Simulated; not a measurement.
# Tm2, r2SCAN +U with spin-orbit coupling: a self-consistent calculation at fixed positions

Program: an electronic-structure code (development build), plane waves with its own PAW datasets. The cell matches entry 1540058 of the Crystallography Open Database, at 1.037 times its volume per atom.

## Input

Lengths are in Å, energies in eV and positions fractional. Keys for the starting density, mixing and convergence are left out.

```yaml
crystal:
  lattice:
    - [1.792809, 3.105235, 0.0]
    - [-1.792809, 3.105235, 0.0]
    - [0.0, 0.0, 5.638447]
  atoms:
    - { symbol: Tm, position: [0.3333, 0.3334, 0.25], spin: 2, spin_axis: [0.5, 0.86603, 0.0] }
    - { symbol: Tm, position: [0.6666, 0.6667, 0.75], spin: 2, spin_axis: [0.5, 0.86603, 0.0] }
kpoints:
  mp_grid: { grid: [6, 6, 3], shift: [0.0, 0.0, 0.5] }
magnetization:
  noncollinear: true
  spin_orbit: true
scf:
  occupations: { method: fermi_dirac }
hamiltonian:
  pseudopotentials: { kind: paw_fr }
  xc: r2scan
  hubbard:
    projectors: all-electron-ortho-atomic
    sites: [{ species: Tm, l: f, u_eff: 7.4 }]
basis:
  ecutwfc: 500
```

## Result

- Free energy: -25798.8677 eV per cell, -12899.4339 eV per atom (its zero depends on the PAW datasets)
- Energy extrapolated to zero smearing: -25798.8368 eV per cell
- Valence electrons: 46
- k-points at the start of the run: 40
- Spin: spinor wavefunctions
- Total spin moment of the cell: about (2.5, 4.4, 0.0) μB

Electrons near each atom are the smooth valence density's integral over a sphere (radii in Å: Tm 1.40). The spheres may overlap, only waves up to 11 Å⁻¹ are summed, and the values aren't ionic charges. The spin moments are the program's own, under a smooth weight round each atom that overlaps its neighbours', so an atom can show some of a neighbour's spin and they needn't add up to the total.

| Atom | Electrons | Spin moment (x, y, z), μB |
|---|---|---|
| Tm 1 | 20.61 | 1.04, 1.80, 0.00 |
| Tm 2 | 20.61 | 1.04, 1.80, 0.00 |

Eigenvalues of the Hubbard occupation matrices (spin and orbital together):

- Tm 1 4f: 0.00 0.00 1.00 1.00 1.00 1.00 1.00 1.00 1.00 1.00 1.00 1.00 1.00 1.00
- Tm 2 4f: 0.00 0.00 1.00 1.00 1.00 1.00 1.00 1.00 1.00 1.00 1.00 1.00 1.00 1.00

Long-wave Fourier components of the smooth valence density, as its integral over the cell times exp(-iG·r), in electrons:

| h k l | d, Å | Re | Im |
|---|---|---|---|
| 1 0 0 | 3.105 | -15.8 | 0.00 |
| 0 1 0 | 3.105 | -15.7 | 0.00 |
| 1 1 0 | 3.105 | -15.7 | 0.00 |
| 0 0 2 | 2.819 | -29.7 | 0.00 |
| 0 1 1 | 2.720 | -25.2 | 0.01 |
| 0 1 -1 | 2.720 | 25.2 | -0.01 |
| 1 0 1 | 2.720 | -25.2 | -0.01 |
| 1 0 -1 | 2.720 | 25.2 | 0.01 |
| 1 1 1 | 2.720 | 25.2 | 0.00 |
| 1 1 -1 | 2.720 | -25.2 | 0.00 |
| 0 1 2 | 2.087 | 12.0 | 0.00 |
| 0 1 -2 | 2.087 | 12.0 | 0.00 |
| 1 0 2 | 2.087 | 12.0 | 0.00 |
| 1 0 -2 | 2.087 | 12.0 | 0.00 |

This state isn't known to be the ground state. An open f shell has many self-consistent states, and a run often ends in a higher one.
